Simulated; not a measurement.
# Al2Sr3O8, a composed functional: a self-consistent calculation at fixed positions

Program: an electronic-structure code (development build), plane waves with its own PAW datasets. The cell is a known structure type with other elements put in, at an estimated volume. It was generated, and needn't be a real material.

## Input

Lengths are in Å, energies in eV and positions fractional. Keys for the starting density, mixing and convergence are left out.

```yaml
crystal:
  lattice:
    - [5.34261, 0.0, 0.0]
    - [-2.671305, 4.626842, 0.0]
    - [-2.671305, 1.542281, 6.536894]
  atoms:
    - { symbol: Al, position: [0.4065, 0.5935, 0.2195] }
    - { symbol: Al, position: [0.5935, 0.4065, 0.7805] }
    - { symbol: Sr, position: [0.0, 0.0, 0.0] }
    - { symbol: Sr, position: [0.20653, 0.79347, 0.61959] }
    - { symbol: Sr, position: [0.79347, 0.20653, 0.38041] }
    - { symbol: O, position: [0.3296, 0.6704, 0.9888] }
    - { symbol: O, position: [0.6704, 0.3296, 0.0112] }
    - { symbol: O, position: [0.2766, 0.7234, 0.2987] }
    - { symbol: O, position: [0.2766, 0.2545, 0.2987] }
    - { symbol: O, position: [0.7455, 0.7234, 0.2987] }
    - { symbol: O, position: [0.7234, 0.2766, 0.7013] }
    - { symbol: O, position: [0.2545, 0.2766, 0.7013] }
    - { symbol: O, position: [0.7234, 0.7455, 0.7013] }
kpoints:
  mp_grid: { grid: [4, 4, 3], shift: [0.0, 0.0, 0.5] }
magnetization:
  spin_polarized: false
scf:
  occupations: { method: fermi_dirac }
  lower_state_search: "off"
hamiltonian:
  pseudopotentials: { kind: paw }
  xc: { exchange: r2scan, correlation: pbesol }
basis:
  ecutwfc: 500
```

## Result

- Free energy: -16332.9891 eV per cell, -1256.3838 eV per atom (its zero depends on the PAW datasets)
- Energy extrapolated to zero smearing: -16332.7120 eV per cell
- Valence electrons: 84
- k-points at the start of the run: 17
- Spin: not polarised

Electrons near each atom are the smooth valence density's integral over a sphere (radii in Å: Al 1.40, Sr 1.40, O 0.95). The spheres may overlap, only waves up to 11 Å⁻¹ are summed, and the values aren't ionic charges.

| Atom | Electrons |
|---|---|
| Al 1 | 8.62 |
| Al 2 | 8.62 |
| Sr 3 | 8.05 |
| Sr 4 | 8.07 |
| Sr 5 | 8.07 |
| O 6 | 5.77 |
| O 7 | 5.77 |
| O 8 | 5.79 |
| O 9 | 5.79 |
| O 10 | 5.79 |
| O 11 | 5.79 |
| O 12 | 5.79 |
| O 13 | 5.79 |

Long-wave Fourier components of the smooth valence density, as its integral over the cell times exp(-iG·r), in electrons:

| h k l | d, Å | Re | Im |
|---|---|---|---|
| 0 0 1 | 6.537 | -1.92 | 0.00 |
| 0 1 0 | 4.503 | -1.04 | 0.00 |
| 1 0 0 | 4.503 | -1.04 | 0.00 |
| 1 -1 -1 | 4.503 | -1.04 | 0.00 |
| 0 1 1 | 4.184 | 1.69 | 0.00 |
| 1 0 -1 | 4.184 | 1.69 | 0.00 |
| 1 -1 0 | 4.184 | 1.69 | 0.00 |
| 0 1 -1 | 3.365 | -3.03 | 0.00 |
| 1 0 1 | 3.365 | -3.03 | 0.00 |
| 1 -1 -2 | 3.365 | -3.03 | 0.00 |
| 0 0 2 | 3.268 | -9.73 | 0.00 |
| 0 1 2 | 2.992 | 6.90 | 0.00 |
| 1 0 -2 | 2.992 | 6.90 | 0.00 |
| 1 -1 1 | 2.992 | 6.90 | 0.00 |

This state isn't known to be the ground state.
